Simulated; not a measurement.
# SiPdEu, PBE: a self-consistent calculation at fixed positions

Program: an electronic-structure code (development build), plane waves with its own PAW datasets. The system is an isolated atom, molecule or cluster in a periodic box.

## Input

Lengths are in Å, energies in eV and positions fractional. Keys for the starting density, mixing and convergence are left out.

```yaml
crystal:
  lattice:
    - [11.378259, 0.0, 0.0]
    - [0.0, 11.755861, 0.0]
    - [0.0, 0.0, 11.587038]
  atoms:
    - { symbol: Si, position: [0.410718332, 0.563390527, 0.596682108] }
    - { symbol: Pd, position: [0.455559573, 0.602474068, 0.403317892] }
    - { symbol: Eu, position: [0.589281668, 0.397525932, 0.522742867] }
kpoints:
  mp_grid: { grid: [1, 1, 1], shift: [0.0, 0.0, 0.0] }
magnetization:
  spin_polarized: false
scf:
  occupations: { method: gaussian, width: 0.075 }
  lower_state_search: "off"
hamiltonian:
  pseudopotentials: { kind: paw }
  xc: pbe
basis:
  ecutwfc: 420
```

## Result

- Free energy: -16362.9833 eV per cell, -5454.3278 eV per atom (its zero depends on the PAW datasets)
- Energy extrapolated to zero smearing: -16362.9416 eV per cell
- Valence electrons: 39
- k-points at the start of the run: 1
- Spin: not polarised

Electrons near each atom are the smooth valence density's integral over a sphere (radii in Å: Si 1.40, Pd 1.40, Eu 1.40). The spheres may overlap, only waves up to 11 Å⁻¹ are summed, and the values aren't ionic charges.

| Atom | Electrons |
|---|---|
| Si 1 | 2.95 |
| Pd 2 | 17.12 |
| Eu 3 | 14.70 |

Long-wave Fourier components of the smooth valence density, as its integral over the cell times exp(-iG·r), in electrons:

| h k l | d, Å | Re | Im |
|---|---|---|---|
| 0 1 0 | 11.756 | -30.3 | 2.55 |
| 0 0 1 | 11.587 | -33.3 | -5.60 |
| 1 0 0 | 11.378 | -33.5 | 1.51 |
| 0 1 1 | 8.252 | 32.1 | 3.64 |
| 0 1 -1 | 8.252 | 19.6 | -4.79 |
| 1 1 0 | 8.176 | 34.4 | -4.20 |
| 1 -1 0 | 8.176 | 17.8 | 2.29 |
| 1 0 1 | 8.118 | 25.8 | 3.19 |
| 1 0 -1 | 8.118 | 31.2 | -8.35 |
| 1 1 1 | 6.680 | -33.4 | -1.64 |
| 1 1 -1 | 6.680 | -25.8 | 8.13 |
| 1 -1 1 | 6.680 | -7.03 | -3.44 |
| 1 -1 -1 | 6.680 | -22.8 | 4.28 |
| 0 2 0 | 5.878 | 10.6 | -3.93 |

This state isn't known to be the ground state.
